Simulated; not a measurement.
# Ge4C2Be4, r2SCAN: a self-consistent calculation at fixed positions

Program: an electronic-structure code (development build), plane waves with its own PAW datasets. The cell is a known structure type with other elements put in, at an estimated volume. It was generated, and needn't be a real material.

## Input

Lengths are in Å, energies in eV and positions fractional. Keys for the starting density, mixing and convergence are left out.

```yaml
crystal:
  lattice:
    - [3.641441, 0.0, 0.0]
    - [0.0, 3.641441, 0.0]
    - [0.0, 0.0, 8.985843]
  atoms:
    - { symbol: Ge, position: [0.25, 0.25, 0.368] }
    - { symbol: Ge, position: [0.75, 0.75, 0.632] }
    - { symbol: C, position: [0.25, 0.25, 0.749] }
    - { symbol: C, position: [0.75, 0.75, 0.251] }
    - { symbol: Be, position: [0.25, 0.25, 0.108] }
    - { symbol: Be, position: [0.75, 0.75, 0.892] }
    - { symbol: Ge, position: [0.75, 0.25, 0.0] }
    - { symbol: Ge, position: [0.25, 0.75, 0.0] }
    - { symbol: Be, position: [0.75, 0.25, 0.5] }
    - { symbol: Be, position: [0.25, 0.75, 0.5] }
kpoints:
  mp_grid: { grid: [5, 5, 2], shift: [0.0, 0.0, 0.0] }
magnetization:
  spin_polarized: false
scf:
  occupations: { method: gaussian, width: 0.2499 }
  lower_state_search: "off"
hamiltonian:
  pseudopotentials: { kind: paw }
  xc: r2scan
basis:
  ecutwfc: 500
```

## Result

- Free energy: -18070.2088 eV per cell, -1807.0209 eV per atom (its zero depends on the PAW datasets)
- Energy extrapolated to zero smearing: -18070.1658 eV per cell
- Valence electrons: 72
- k-points at the start of the run: 12
- Spin: not polarised

Electrons near each atom are the smooth valence density's integral over a sphere (radii in Å: Ge 1.40, C 1.06, Be 1.31). The spheres may overlap, only waves up to 11 Å⁻¹ are summed, and the values aren't ionic charges.

| Atom | Electrons |
|---|---|
| Ge 1 | 13.22 |
| Ge 2 | 13.22 |
| C 3 | 3.08 |
| C 4 | 3.08 |
| Be 5 | 2.89 |
| Be 6 | 2.89 |
| Ge 7 | 13.71 |
| Ge 8 | 13.71 |
| Be 9 | 2.31 |
| Be 10 | 2.31 |

Long-wave Fourier components of the smooth valence density, as its integral over the cell times exp(-iG·r), in electrons:

| h k l | d, Å | Re | Im |
|---|---|---|---|
| 0 0 1 | 8.986 | 7.82 | 0.00 |
| 0 0 2 | 4.493 | 17.8 | 0.00 |
| 0 1 1 | 3.375 | -11.2 | 0.00 |
| 0 1 -1 | 3.375 | 11.2 | 0.00 |
| 1 0 1 | 3.375 | -11.2 | 0.00 |
| 1 0 -1 | 3.375 | 11.2 | 0.00 |
| 0 0 3 | 2.995 | 33.1 | 0.00 |
| 0 1 2 | 2.829 | 17.5 | 0.00 |
| 0 1 -2 | 2.829 | -17.5 | 0.00 |
| 1 0 2 | 2.829 | 17.5 | 0.00 |
| 1 0 -2 | 2.829 | -17.5 | 0.00 |
| 1 1 0 | 2.575 | -3.66 | 0.00 |
| 1 -1 0 | 2.575 | 3.66 | 0.00 |
| 1 1 1 | 2.475 | 27.7 | 0.00 |

This state isn't known to be the ground state.
